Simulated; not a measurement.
# O6Ca2Pt2, PBE0: a self-consistent calculation at fixed positions

Program: an electronic-structure code (development build), plane waves with its own PAW datasets. The cell matches entry 4343862 of the Crystallography Open Database, at 0.994 times its volume per atom.

## Input

Lengths are in Å, energies in eV and positions fractional. Keys for the starting density, mixing and convergence are left out.

```yaml
crystal:
  lattice:
    - [3.117346, 0.0, 0.0]
    - [1.558673, -4.946711, 0.0]
    - [0.0, 0.0, -7.332131]
  atoms:
    - { symbol: O, position: [0.916, 0.168, 0.75] }
    - { symbol: O, position: [0.084, 0.832, 0.25] }
    - { symbol: Ca, position: [0.2508, 0.4984, 0.75] }
    - { symbol: Ca, position: [0.7492, 0.5016, 0.25] }
    - { symbol: O, position: [0.6245, 0.751, 0.9553] }
    - { symbol: O, position: [0.3755, 0.249, 0.4553] }
    - { symbol: O, position: [0.3755, 0.249, 0.0447] }
    - { symbol: O, position: [0.6245, 0.751, 0.5447] }
    - { symbol: Pt, position: [0.0, 0.0, 0.0] }
    - { symbol: Pt, position: [0.0, 0.0, 0.5] }
kpoints:
  mp_grid: { grid: [4, 2, 2], shift: [0, 0, 0] }
magnetization:
  spin_polarized: false
scf:
  occupations: { method: methfessel_paxton, width: 0.0181 }
hamiltonian:
  pseudopotentials: { kind: paw }
  xc: pbe0
basis:
  ecutwfc: 420
```

## Result

The hybrid ran on the mesh above. Its free energy and density were then corrected to a 6×4×3 mesh, by adding the change that a PBE run showed between the two meshes.

- Free energy: -32085.2356 eV per cell, -3208.5236 eV per atom (its zero depends on the PAW datasets)
- Valence electrons: 92
- k-points at the start of the run: 12
- Spin: not polarised

Electrons near each atom are the smooth valence density's integral over a sphere (radii in Å: O 0.95, Ca 1.40, Pt 1.40). The spheres may overlap, only waves up to 11 Å⁻¹ are summed, and the values aren't ionic charges.

| Atom | Electrons |
|---|---|
| O 1 | 5.78 |
| O 2 | 5.78 |
| Ca 3 | 8.63 |
| Ca 4 | 8.63 |
| O 5 | 5.75 |
| O 6 | 5.75 |
| O 7 | 5.75 |
| O 8 | 5.75 |
| Pt 9 | 17.52 |
| Pt 10 | 17.52 |

Long-wave Fourier components of the smooth valence density, as its integral over the cell times exp(-iG·r), in electrons:

| h k l | d, Å | Re | Im |
|---|---|---|---|
| 0 1 0 | 4.947 | 19.1 | 0.00 |
| 0 1 1 | 4.101 | 3.48 | 0.00 |
| 0 1 -1 | 4.101 | -3.48 | 0.00 |
| 0 0 2 | 3.666 | 18.4 | 0.00 |
| 1 0 0 | 2.973 | 16.0 | 0.00 |
| 1 1 0 | 2.973 | 16.0 | 0.00 |
| 0 1 2 | 2.945 | 27.6 | 0.00 |
| 0 1 -2 | 2.945 | 27.6 | 0.00 |
| 1 0 1 | 2.755 | 2.87 | 0.00 |
| 1 0 -1 | 2.755 | -2.87 | 0.00 |
| 1 1 1 | 2.755 | -2.87 | 0.00 |
| 1 1 -1 | 2.755 | 2.87 | 0.00 |
| 0 2 0 | 2.473 | 7.19 | 0.00 |
| 0 2 1 | 2.344 | 5.98 | 0.00 |

This state isn't known to be the ground state.
